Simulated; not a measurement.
# Se10, ωPBEh: a self-consistent calculation at fixed positions

Program: an electronic-structure code (development build), plane waves with its own PAW datasets. The cell is a known structure type with other elements put in, then strained and with its atoms displaced. It was generated, and needn't be a real material.

## Input

Lengths are in Å, energies in eV and positions fractional. Keys for the starting density, mixing and convergence are left out.

```yaml
crystal:
  lattice:
    - [0.042281, 6.99041, 0.000507]
    - [6.00383, -3.458488, -0.03201]
    - [3.976778, 0.02355, -6.530245]
  atoms:
    - { symbol: Se, position: [0.470008, 0.140476, 0.864895] }
    - { symbol: Se, position: [0.655774, 0.082519, 0.350346] }
    - { symbol: Se, position: [0.142179, 0.416082, 0.884475] }
    - { symbol: Se, position: [0.275188, 0.438044, 0.357825] }
    - { symbol: Se, position: [0.07489, 0.982057, 0.010966] }
    - { symbol: Se, position: [0.945517, 0.948337, 0.550388] }
    - { symbol: Se, position: [0.215397, 0.652922, 0.517407] }
    - { symbol: Se, position: [0.42025, 0.708207, 0.005995] }
    - { symbol: Se, position: [0.80735, 0.4089, 0.952793] }
    - { symbol: Se, position: [0.564048, 0.294814, 0.511651] }
kpoints:
  mp_grid: { grid: [2, 2, 2], shift: [0, 0, 0] }
magnetization:
  spin_polarized: false
scf:
  occupations: { method: fermi_dirac }
hamiltonian:
  pseudopotentials: { kind: paw }
  xc: wpbeh
total_charge: -1
basis:
  ecutwfc: 420
```

## Result

The hybrid ran on the mesh above. Its free energy and density were then corrected to a 3×4×3 mesh, by adding the change that a PBE run showed between the two meshes.

- Free energy: -54686.9513 eV per cell, -5468.6951 eV per atom (its zero depends on the PAW datasets)
- Valence electrons: 161
- k-points at the start of the run: 8
- Spin: not polarised

Electrons near each atom are the smooth valence density's integral over a sphere (radii in Å: Se 1.40). The spheres may overlap, only waves up to 11 Å⁻¹ are summed, and the values aren't ionic charges.

| Atom | Electrons |
|---|---|
| Se 1 | 15.13 |
| Se 2 | 14.85 |
| Se 3 | 15.09 |
| Se 4 | 15.06 |
| Se 5 | 14.96 |
| Se 6 | 14.79 |
| Se 7 | 14.97 |
| Se 8 | 15.15 |
| Se 9 | 15.02 |
| Se 10 | 14.97 |

Long-wave Fourier components of the smooth valence density, as its integral over the cell times exp(-iG·r), in electrons:

| h k l | d, Å | Re | Im |
|---|---|---|---|
| 0 0 1 | 6.509 | 2.81 | 7.33 |
| 1 0 0 | 5.805 | -6.40 | -19.3 |
| 0 1 1 | 5.756 | 0.17 | -1.71 |
| 1 -1 0 | 5.748 | -17.5 | 8.93 |
| 1 0 1 | 5.159 | 8.29 | 3.04 |
| 0 1 0 | 5.129 | -3.81 | -19.4 |
| 1 -1 -1 | 5.120 | -21.0 | 0.37 |
| 1 0 -1 | 3.807 | 2.36 | -11.5 |
| 0 1 2 | 3.791 | 29.7 | -3.34 |
| 1 -1 1 | 3.791 | 11.2 | -4.90 |
| 1 1 1 | 3.501 | -5.75 | -61.7 |
| 2 -1 0 | 3.495 | 58.1 | -3.94 |
| 1 -2 -1 | 3.464 | 3.52 | -47.4 |
| 1 0 2 | 3.285 | 14.8 | -22.0 |

This state isn't known to be the ground state.
